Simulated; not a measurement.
# Ca2Al4, a composed functional: a self-consistent calculation at fixed positions

Program: an electronic-structure code (development build), plane waves with its own PAW datasets. The cell is strained, with displaced atoms. It was generated, and needn't be a real material.

## Input

Lengths are in Å, energies in eV and positions fractional. Keys for the starting density, mixing and convergence are left out.

```yaml
crystal:
  lattice:
    - [-0.044329, 4.084081, 3.944682]
    - [3.892305, 0.006641, 3.893712]
    - [3.910723, 4.05153, -0.011777]
  atoms:
    - { symbol: Ca, position: [0.09856, 0.094933, 0.140359] }
    - { symbol: Ca, position: [0.868791, 0.876009, 0.887895] }
    - { symbol: Al, position: [0.486554, 0.504801, 0.511374] }
    - { symbol: Al, position: [0.992499, 0.486778, 0.513581] }
    - { symbol: Al, position: [0.50252, 0.544335, 0.932514] }
    - { symbol: Al, position: [0.539286, 0.949917, 0.472074] }
kpoints:
  mp_grid: { grid: [4, 4, 4], shift: [0.5, 0.0, 0.0] }
magnetization:
  spin_polarized: false
scf:
  occupations: { method: fermi_dirac }
  lower_state_search: "off"
hamiltonian:
  pseudopotentials: { kind: paw }
  xc:
    exchange: { pbe: { weight: 1.0, kappa: 1.16, mu: 0.1194 } }
    correlation: lda
basis:
  ecutwfc: 420
```

## Result

- Free energy: -5765.5675 eV per cell, -960.9279 eV per atom (its zero depends on the PAW datasets)
- Energy extrapolated to zero smearing: -5765.5112 eV per cell
- Valence electrons: 32
- k-points at the start of the run: 32
- Spin: not polarised

Electrons near each atom are the smooth valence density's integral over a sphere (radii in Å: Ca 1.40, Al 1.40). The spheres may overlap, only waves up to 11 Å⁻¹ are summed, and the values aren't ionic charges.

| Atom | Electrons |
|---|---|
| Ca 1 | 8.54 |
| Ca 2 | 8.57 |
| Al 3 | 2.15 |
| Al 4 | 2.12 |
| Al 5 | 2.21 |
| Al 6 | 2.24 |

Long-wave Fourier components of the smooth valence density, as the integral over the cell of the density times exp(-iG·r), in electrons:

| h k l | d, Å | Re | Im |
|---|---|---|---|
| 1 0 0 | 4.633 | 8.03 | 1.55 |
| 0 0 1 | 4.584 | 7.21 | -0.31 |
| 1 1 1 | 4.563 | -5.70 | -0.24 |
| 0 1 0 | 4.553 | 8.37 | 1.92 |
| 1 0 1 | 4.064 | 0.90 | -0.54 |
| 1 1 0 | 3.925 | 2.13 | -0.11 |
| 0 1 1 | 3.923 | 1.37 | -0.92 |
| 2 1 1 | 2.837 | -10.2 | -2.12 |
| 1 -1 0 | 2.832 | 10.7 | 0.56 |
| 1 1 2 | 2.814 | -10.5 | -0.13 |
| 0 1 -1 | 2.810 | 10.4 | 2.18 |
| 1 0 -1 | 2.797 | 10.3 | 2.03 |
| 1 2 1 | 2.753 | -9.91 | -1.77 |
| 2 0 1 | 2.450 | -5.95 | -0.56 |

This state isn't known to be the ground state.
